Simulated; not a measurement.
# Cs2Sm2Se4, PBE: a self-consistent calculation at fixed positions

Program: an electronic-structure code (development build), plane waves with its own PAW datasets. The cell is disordered. It was generated, and needn't be a real material.

## Input

Lengths are in Å, energies in eV and positions fractional. Keys for the starting density, mixing and convergence are left out.

```yaml
crystal:
  lattice:
    - [7.406811, 0.700368, -0.585107]
    - [-0.083687, 5.869581, -0.465235]
    - [-0.09047, 0.804445, 6.207901]
  atoms:
    - { symbol: Cs, position: [0.202664, 0.986309, 0.259548] }
    - { symbol: Cs, position: [0.548944, 0.450635, 0.403054] }
    - { symbol: Sm, position: [0.829182, 0.900985, 0.578017] }
    - { symbol: Sm, position: [0.545025, 0.135824, 0.915543] }
    - { symbol: Se, position: [0.890814, 0.349432, 0.018176] }
    - { symbol: Se, position: [0.464725, 0.646935, 0.899589] }
    - { symbol: Se, position: [0.985244, 0.369201, 0.529652] }
    - { symbol: Se, position: [0.84318, 0.773562, 0.051203] }
kpoints:
  mp_grid: { grid: [3, 3, 3], shift: [0.0, 0.0, 0.5] }
magnetization:
  spin_polarized: false
scf:
  occupations: { method: fermi_dirac }
  lower_state_search: "off"
hamiltonian:
  pseudopotentials: { kind: paw }
  xc: pbe
basis:
  ecutwfc: 420
```

## Result

- Free energy: -49702.5846 eV per cell, -6212.8231 eV per atom (its zero depends on the PAW datasets)
- Energy extrapolated to zero smearing: -49701.7194 eV per cell
- Valence electrons: 114
- k-points at the start of the run: 14
- Spin: not polarised

Electrons near each atom are the smooth valence density's integral over a sphere (radii in Å: Cs 1.40, Sm 1.40, Se 1.40). The spheres may overlap, only waves up to 11 Å⁻¹ are summed, and the values aren't ionic charges.

| Atom | Electrons |
|---|---|
| Cs 1 | 6.72 |
| Cs 2 | 6.73 |
| Sm 3 | 13.66 |
| Sm 4 | 13.73 |
| Se 5 | 14.89 |
| Se 6 | 14.99 |
| Se 7 | 14.92 |
| Se 8 | 15.02 |

Long-wave Fourier components of the smooth valence density, as its integral over the cell times exp(-iG·r), in electrons:

| h k l | d, Å | Re | Im |
|---|---|---|---|
| 1 0 0 | 7.409 | 8.52 | 31.5 |
| 0 0 1 | 6.230 | 19.6 | 7.67 |
| 0 1 0 | 5.857 | -5.26 | -0.15 |
| 1 0 -1 | 4.981 | -12.4 | 19.0 |
| 1 1 0 | 4.810 | -5.88 | -6.39 |
| 1 0 1 | 4.581 | -21.8 | -2.48 |
| 1 -1 0 | 4.406 | 0.58 | 9.84 |
| 0 1 1 | 4.395 | -2.15 | 7.58 |
| 0 1 -1 | 4.151 | -0.69 | 8.06 |
| 1 1 -1 | 3.822 | 7.07 | -1.88 |
| 1 1 1 | 3.793 | -5.01 | -1.73 |
| 1 -1 -1 | 3.767 | 7.79 | -3.44 |
| 2 0 0 | 3.704 | 23.9 | 29.0 |
| 1 -1 1 | 3.449 | -19.5 | -10.5 |

This state isn't known to be the ground state.
